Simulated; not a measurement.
# Cl8Pd2Mn4, PBE: a self-consistent calculation at fixed positions

Program: an electronic-structure code (development build), plane waves with its own PAW datasets. The cell is a known structure type with other elements put in, at an estimated volume. It was generated, and needn't be a real material.

## Input

Lengths are in Å, energies in eV and positions fractional. Keys for the starting density, mixing and convergence are left out.

```yaml
crystal:
  lattice:
    - [4.945289, 3.946721, 0.0]
    - [4.945289, -3.946721, 0.0]
    - [0.0, 0.0, -7.919914]
  atoms:
    - { symbol: Cl, position: [0.7716, 0.7716, 0.0] }
    - { symbol: Cl, position: [0.7284, 0.7284, 0.5] }
    - { symbol: Cl, position: [0.2284, 0.2284, 0.0] }
    - { symbol: Cl, position: [0.2716, 0.2716, 0.5] }
    - { symbol: Pd, position: [0.0, 0.0, 0.0] }
    - { symbol: Pd, position: [0.5, 0.5, 0.5] }
    - { symbol: Mn, position: [0.9777, 0.5223, 0.75] }
    - { symbol: Mn, position: [0.5223, 0.9777, 0.25] }
    - { symbol: Mn, position: [0.0223, 0.4777, 0.25] }
    - { symbol: Mn, position: [0.4777, 0.0223, 0.75] }
    - { symbol: Cl, position: [0.815, 0.185, 0.794] }
    - { symbol: Cl, position: [0.685, 0.315, 0.294] }
    - { symbol: Cl, position: [0.185, 0.815, 0.206] }
    - { symbol: Cl, position: [0.315, 0.685, 0.706] }
kpoints:
  mp_grid: { grid: [3, 3, 3], shift: [0.5, 0.5, 0.5] }
magnetization:
  spin_polarized: false
scf:
  occupations: { method: fermi_dirac, width: 0.1058 }
  lower_state_search: "off"
hamiltonian:
  pseudopotentials: { kind: paw }
  xc: pbe
basis:
  ecutwfc: 420
```

## Result

- Free energy: -38169.5798 eV per cell, -2726.3986 eV per atom (its zero depends on the PAW datasets)
- Energy extrapolated to zero smearing: -38168.8010 eV per cell
- Valence electrons: 152
- k-points at the start of the run: 8
- Spin: not polarised

Electrons near each atom are the smooth valence density's integral over a sphere (radii in Å: Cl 1.28, Pd 1.40, Mn 1.40). The spheres may overlap, only waves up to 11 Å⁻¹ are summed, and the values aren't ionic charges.

| Atom | Electrons |
|---|---|
| Cl 1 | 6.26 |
| Cl 2 | 6.26 |
| Cl 3 | 6.26 |
| Cl 4 | 6.26 |
| Pd 5 | 17.76 |
| Pd 6 | 17.76 |
| Mn 7 | 13.88 |
| Mn 8 | 13.88 |
| Mn 9 | 13.88 |
| Mn 10 | 13.88 |
| Cl 11 | 6.33 |
| Cl 12 | 6.33 |
| Cl 13 | 6.33 |
| Cl 14 | 6.33 |

Long-wave Fourier components of the smooth valence density, as its integral over the cell times exp(-iG·r), in electrons:

| h k l | d, Å | Re | Im |
|---|---|---|---|
| 1 1 0 | 4.945 | -19.8 | 0.00 |
| 0 1 1 | 4.867 | 35.1 | 0.00 |
| 0 1 -1 | 4.867 | 35.1 | 0.00 |
| 1 0 1 | 4.867 | 35.1 | 0.00 |
| 1 0 -1 | 4.867 | 35.1 | 0.00 |
| 0 0 2 | 3.960 | -17.2 | 0.00 |
| 1 -1 0 | 3.947 | -12.3 | 0.00 |
| 1 -1 1 | 3.532 | 0.74 | 0.00 |
| 1 -1 -1 | 3.532 | -0.74 | 0.00 |
| 0 1 2 | 3.333 | 7.59 | 0.00 |
| 0 1 -2 | 3.333 | -7.59 | 0.00 |
| 1 0 2 | 3.333 | -7.59 | 0.00 |
| 1 0 -2 | 3.333 | 7.59 | 0.00 |
| 1 1 2 | 3.091 | 39.9 | 0.00 |

This state isn't known to be the ground state.
